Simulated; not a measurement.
# Ni4Sn8, a composed functional: a self-consistent calculation at fixed positions

Program: an electronic-structure code (development build), plane waves with its own PAW datasets. The cell is a known structure type with other elements put in, at an estimated volume. It was generated, and needn't be a real material.

## Input

Lengths are in Å, energies in eV and positions fractional. Keys for the starting density, mixing and convergence are left out.

```yaml
crystal:
  lattice:
    - [3.69337909, 0.0, 5.87224389]
    - [0.0, 5.86132502, 0.0]
    - [-3.7570768, 0.0, 5.87224389]
  atoms:
    - { symbol: Ni, position: [0.2389, 0.97981, 0.78756] }
    - { symbol: Ni, position: [0.7611, 0.47981, 0.71244] }
    - { symbol: Ni, position: [0.7611, 0.02019, 0.21244] }
    - { symbol: Ni, position: [0.2389, 0.52019, 0.28756] }
    - { symbol: Sn, position: [0.1043, 0.2122, 0.1012] }
    - { symbol: Sn, position: [0.8957, 0.7122, 0.3988] }
    - { symbol: Sn, position: [0.8957, 0.7878, 0.8988] }
    - { symbol: Sn, position: [0.1043, 0.2878, 0.6012] }
    - { symbol: Sn, position: [0.4058, 0.707, 0.896] }
    - { symbol: Sn, position: [0.5942, 0.207, 0.604] }
    - { symbol: Sn, position: [0.5942, 0.293, 0.104] }
    - { symbol: Sn, position: [0.4058, 0.793, 0.396] }
kpoints:
  mp_grid: { grid: [3, 3, 3], shift: [0.0, 0.0, 0.0] }
magnetization:
  spin_polarized: false
scf:
  occupations: { method: gaussian, width: 0.2742 }
  lower_state_search: "off"
hamiltonian:
  pseudopotentials: { kind: paw }
  xc: { exchange: { pbe: 0.66, b88: 0.34 }, correlation: lda }
basis:
  ecutwfc: 420
```

## Result

- Free energy: -72193.8063 eV per cell, -6016.1505 eV per atom (its zero depends on the PAW datasets)
- Energy extrapolated to zero smearing: -72193.7206 eV per cell
- Valence electrons: 184
- k-points at the start of the run: 10
- Spin: not polarised

Electrons near each atom are the smooth valence density's integral over a sphere (radii in Å: Ni 1.38, Sn 1.40). The spheres may overlap, only waves up to 11 Å⁻¹ are summed, and the values aren't ionic charges.

| Atom | Electrons |
|---|---|
| Ni 1 | 18.12 |
| Ni 2 | 18.12 |
| Ni 3 | 18.12 |
| Ni 4 | 18.12 |
| Sn 5 | 12.37 |
| Sn 6 | 12.37 |
| Sn 7 | 12.37 |
| Sn 8 | 12.37 |
| Sn 9 | 12.36 |
| Sn 10 | 12.36 |
| Sn 11 | 12.36 |
| Sn 12 | 12.36 |

Long-wave Fourier components of the smooth valence density, as its integral over the cell times exp(-iG·r), in electrons:

| h k l | d, Å | Re | Im |
|---|---|---|---|
| 1 0 0 | 6.276 | 2.91 | 0.00 |
| 0 1 1 | 4.293 | 13.6 | 0.00 |
| 0 1 -1 | 4.293 | 13.6 | 0.00 |
| 1 1 0 | 4.284 | 5.66 | 0.00 |
| 1 -1 0 | 4.284 | -5.66 | 0.00 |
| 1 1 1 | 4.148 | 66.9 | 0.00 |
| 1 -1 1 | 4.148 | 66.9 | 0.00 |
| 1 0 2 | 3.473 | 21.9 | 0.00 |
| 0 0 2 | 3.153 | -31.1 | 0.00 |
| 1 1 -1 | 3.144 | -36.0 | 0.00 |
| 1 -1 -1 | 3.144 | -36.0 | 0.00 |
| 2 0 0 | 3.138 | -34.0 | 0.00 |
| 1 1 2 | 2.988 | -6.35 | 0.00 |
| 1 -1 2 | 2.988 | 6.35 | 0.00 |

This state isn't known to be the ground state.
